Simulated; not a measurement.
# C2B4Tb2Ni4, PBE: a self-consistent calculation at fixed positions

Program: an electronic-structure code (development build), plane waves with its own PAW datasets. The cell is a slab in vacuum. It was generated, and needn't be a real material.

## Input

Lengths are in Å, energies in eV and positions fractional. Keys for the starting density, mixing and convergence are left out.

```yaml
crystal:
  lattice:
    - [5.685299, 0.0, 0.0]
    - [0.924277, 3.257081, 0.0]
    - [0.0, 0.0, 14.492193]
  atoms:
    - { symbol: C, position: [0.177423, 0.952604, 0.224226] }
    - { symbol: C, position: [0.364687, 0.888841, 0.466878] }
    - { symbol: B, position: [0.724515, 0.138445, 0.016692] }
    - { symbol: B, position: [0.911625, 0.08674, 0.256967] }
    - { symbol: B, position: [0.427579, 0.806689, 0.190592] }
    - { symbol: B, position: [0.621754, 0.753616, 0.432883] }
    - { symbol: Tb, position: [0.080957, 0.480052, 0.103394] }
    - { symbol: Tb, position: [0.272669, 0.417419, 0.346649] }
    - { symbol: Ni, position: [0.535202, 0.739786, 0.042553] }
    - { symbol: Ni, position: [0.723537, 0.682582, 0.285004] }
    - { symbol: Ni, position: [0.628122, 0.20676, 0.16721] }
    - { symbol: Ni, position: [0.818242, 0.158301, 0.405283] }
kpoints:
  mp_grid: { grid: [4, 6, 1], shift: [0.0, 0.0, 0.0] }
magnetization:
  spin_polarized: false
scf:
  occupations: { method: fermi_dirac }
  lower_state_search: "off"
hamiltonian:
  pseudopotentials: { kind: paw }
  xc: pbe
basis:
  ecutwfc: 420
```

## Result

- Free energy: -44359.8028 eV per cell, -3696.6502 eV per atom (its zero depends on the PAW datasets)
- Energy extrapolated to zero smearing: -44358.9718 eV per cell
- Valence electrons: 130
- k-points at the start of the run: 14
- Spin: not polarised

Electrons near each atom are the smooth valence density's integral over a sphere (radii in Å: C 1.06, B 1.15, Tb 1.40, Ni 1.38). The spheres may overlap, only waves up to 11 Å⁻¹ are summed, and the values aren't ionic charges.

| Atom | Electrons |
|---|---|
| C 1 | 4.26 |
| C 2 | 3.63 |
| B 3 | 2.56 |
| B 4 | 3.37 |
| B 5 | 3.45 |
| B 6 | 3.21 |
| Tb 7 | 16.94 |
| Tb 8 | 16.99 |
| Ni 9 | 17.80 |
| Ni 10 | 18.20 |
| Ni 11 | 18.20 |
| Ni 12 | 17.73 |

Long-wave Fourier components of the smooth valence density, as its integral over the cell times exp(-iG·r), in electrons:

| h k l | d, Å | Re | Im |
|---|---|---|---|
| 0 0 1 | 14.492 | 9.45 | -85.4 |
| 0 0 2 | 7.246 | -4.89 | -0.67 |
| 1 0 0 | 5.469 | -14.6 | 21.5 |
| 1 0 1 | 5.117 | 4.33 | 4.85 |
| 1 0 -1 | 5.117 | -26.3 | -7.21 |
| 0 0 3 | 4.831 | 12.9 | -30.7 |
| 1 0 2 | 4.365 | -6.65 | 1.68 |
| 1 0 -2 | 4.365 | -0.78 | -12.0 |
| 0 0 4 | 3.623 | -15.6 | -10.6 |
| 1 0 3 | 3.621 | -6.66 | -5.38 |
| 1 0 -3 | 3.621 | -0.15 | 1.83 |
| 0 1 0 | 3.257 | -10.9 | -2.70 |
| 1 1 0 | 3.210 | -5.46 | 2.59 |
| 0 1 1 | 3.178 | -13.9 | 22.1 |

This state isn't known to be the ground state.
